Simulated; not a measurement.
# Al2H6Sn2F6, RPBE: a self-consistent calculation at fixed positions

Program: an electronic-structure code (development build), plane waves with its own PAW datasets. The cell is a stack of two films. It was generated, and needn't be a real material.

## Input

Lengths are in Å, energies in eV and positions fractional. Keys for the starting density, mixing and convergence are left out.

```yaml
crystal:
  lattice:
    - [5.232887, -0.003157, 0.008557]
    - [-2.61362, -4.709831, -0.0006]
    - [0.016183, -0.00778, 9.91868]
  atoms:
    - { symbol: Al, position: [0.604935, 0.001387, 0.033438] }
    - { symbol: Al, position: [0.287526, 0.364886, 0.206053] }
    - { symbol: H, position: [0.689653, 0.579545, 0.244146] }
    - { symbol: H, position: [0.809492, 0.751646, 0.015513] }
    - { symbol: H, position: [0.312705, 0.686935, 0.142143] }
    - { symbol: H, position: [0.869755, 0.149049, 0.157413] }
    - { symbol: H, position: [0.396535, 0.23686, 0.070678] }
    - { symbol: H, position: [0.217293, 0.022554, 0.254282] }
    - { symbol: Sn, position: [0.894021, 0.523563, 0.459527] }
    - { symbol: Sn, position: [0.628539, 0.858795, 0.751466] }
    - { symbol: F, position: [0.761475, 0.701055, 0.629812] }
    - { symbol: F, position: [0.433688, 0.501009, 0.884738] }
    - { symbol: F, position: [0.432885, 0.974997, 0.892222] }
    - { symbol: F, position: [0.793476, 0.12332, 0.603431] }
    - { symbol: F, position: [0.30379, 0.696557, 0.610083] }
    - { symbol: F, position: [0.88754, 0.984764, 0.89257] }
kpoints:
  mp_grid: { grid: [4, 4, 2], shift: [0.5, 0.5, 0.0] }
magnetization:
  spin_polarized: false
scf:
  occupations: { method: fermi_dirac }
  lower_state_search: "off"
hamiltonian:
  pseudopotentials: { kind: paw }
  xc: rpbe
basis:
  ecutwfc: 420
```

## Result

- Free energy: -18099.0034 eV per cell, -1131.1877 eV per atom (its zero depends on the PAW datasets)
- Energy extrapolated to zero smearing: -18098.9740 eV per cell
- Valence electrons: 82
- k-points at the start of the run: 16
- Spin: not polarised

Electrons near each atom are the smooth valence density's integral over a sphere (radii in Å: Al 1.40, H 0.66, Sn 1.40, F 0.96). The spheres may overlap, only waves up to 11 Å⁻¹ are summed, and the values aren't ionic charges.

| Atom | Electrons |
|---|---|
| Al 1 | 3.06 |
| Al 2 | 2.06 |
| H 3 | 0.60 |
| H 4 | 0.54 |
| H 5 | 0.66 |
| H 6 | 0.67 |
| H 7 | 0.68 |
| H 8 | 0.62 |
| Sn 9 | 11.87 |
| Sn 10 | 13.34 |
| F 11 | 6.86 |
| F 12 | 6.67 |
| F 13 | 6.85 |
| F 14 | 6.76 |
| F 15 | 6.72 |
| F 16 | 6.81 |

Long-wave Fourier components of the smooth valence density, as its integral over the cell times exp(-iG·r), in electrons:

| h k l | d, Å | Re | Im |
|---|---|---|---|
| 0 0 1 | 9.919 | -5.86 | 29.2 |
| 0 0 2 | 4.959 | 3.76 | 1.32 |
| 0 1 0 | 4.711 | 3.53 | 18.4 |
| 1 0 0 | 4.577 | -7.38 | 18.8 |
| 1 -1 0 | 4.572 | -1.28 | 14.9 |
| 0 1 1 | 4.258 | 0.22 | 7.23 |
| 0 1 -1 | 4.253 | 29.5 | -17.8 |
| 1 0 1 | 4.162 | -24.2 | -23.1 |
| 1 -1 1 | 4.156 | -5.98 | 9.40 |
| 1 0 -1 | 4.150 | -3.57 | 1.96 |
| 1 -1 -1 | 4.149 | 31.4 | 1.45 |
| 0 1 2 | 3.418 | -5.54 | -4.52 |
| 0 1 -2 | 3.413 | -14.0 | -5.85 |
| 1 0 2 | 3.370 | 14.4 | -2.59 |

This state isn't known to be the ground state.
